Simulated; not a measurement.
# Y9, RPBE: a self-consistent calculation at fixed positions

Program: an electronic-structure code (development build), plane waves with its own PAW datasets. The system is an isolated atom, molecule or cluster in a periodic box.

## Input

Lengths are in Å, energies in eV and positions fractional. Keys for the starting density, mixing and convergence are left out.

```yaml
crystal:
  lattice:
    - [16.837246, 0.0, 0.0]
    - [0.0, 16.837246, 0.0]
    - [0.0, 0.0, 16.837246]
  atoms:
    - { symbol: "Y", position: [0.5, 0.5, 0.5] }
    - { symbol: "Y", position: [0.605739755, 0.605739755, 0.394260245] }
    - { symbol: "Y", position: [0.394260245, 0.394260245, 0.394260245] }
    - { symbol: "Y", position: [0.394260245, 0.605739755, 0.605739755] }
    - { symbol: "Y", position: [0.605739755, 0.394260245, 0.605739755] }
    - { symbol: "Y", position: [0.71147951, 0.28852049, 0.5] }
    - { symbol: "Y", position: [0.5, 0.28852049, 0.71147951] }
    - { symbol: "Y", position: [0.28852049, 0.5, 0.28852049] }
    - { symbol: "Y", position: [0.71147951, 0.71147951, 0.5] }
kpoints:
  mp_grid: { grid: [1, 1, 1], shift: [0.0, 0.0, 0.0] }
magnetization:
  spin_polarized: false
scf:
  occupations: { method: fermi_dirac }
  lower_state_search: "off"
hamiltonian:
  pseudopotentials: { kind: paw }
  xc: rpbe
basis:
  ecutwfc: 420
```

## Result

- Free energy: -34674.3888 eV per cell, -3852.7099 eV per atom (its zero depends on the PAW datasets)
- Energy extrapolated to zero smearing: -34673.8470 eV per cell
- Valence electrons: 99
- k-points at the start of the run: 1
- Spin: not polarised

Electrons near each atom are the smooth valence density's integral over a sphere (radii in Å: Y 1.40). The spheres may overlap, only waves up to 11 Å⁻¹ are summed, and the values aren't ionic charges.

| Atom | Electrons |
|---|---|
| Y 1 | 8.99 |
| Y 2 | 8.84 |
| Y 3 | 8.84 |
| Y 4 | 8.72 |
| Y 5 | 8.92 |
| Y 6 | 8.74 |
| Y 7 | 8.74 |
| Y 8 | 8.76 |
| Y 9 | 8.76 |

Long-wave Fourier components of the smooth valence density, as its integral over the cell times exp(-iG·r), in electrons:

| h k l | d, Å | Re | Im |
|---|---|---|---|
| 0 0 1 | 16.837 | -70.8 | 0.04 |
| 0 1 0 | 16.837 | -62.6 | -10.3 |
| 1 0 0 | 16.837 | -62.6 | 10.3 |
| 0 1 1 | 11.906 | 54.0 | 10.0 |
| 0 1 -1 | 11.906 | 34.5 | -5.12 |
| 1 0 1 | 11.906 | 34.5 | -25.2 |
| 1 0 -1 | 11.906 | 54.0 | -10.0 |
| 1 1 0 | 11.906 | 42.3 | 15.2 |
| 1 -1 0 | 11.906 | 42.3 | -4.88 |
| 1 1 1 | 9.721 | -32.2 | 9.43 |
| 1 1 -1 | 9.721 | -32.2 | -9.45 |
| 1 -1 1 | 9.721 | -13.3 | -4.71 |
| 1 -1 -1 | 9.721 | -51.0 | 14.2 |
| 0 0 2 | 8.419 | 21.8 | -0.01 |

This state isn't known to be the ground state.
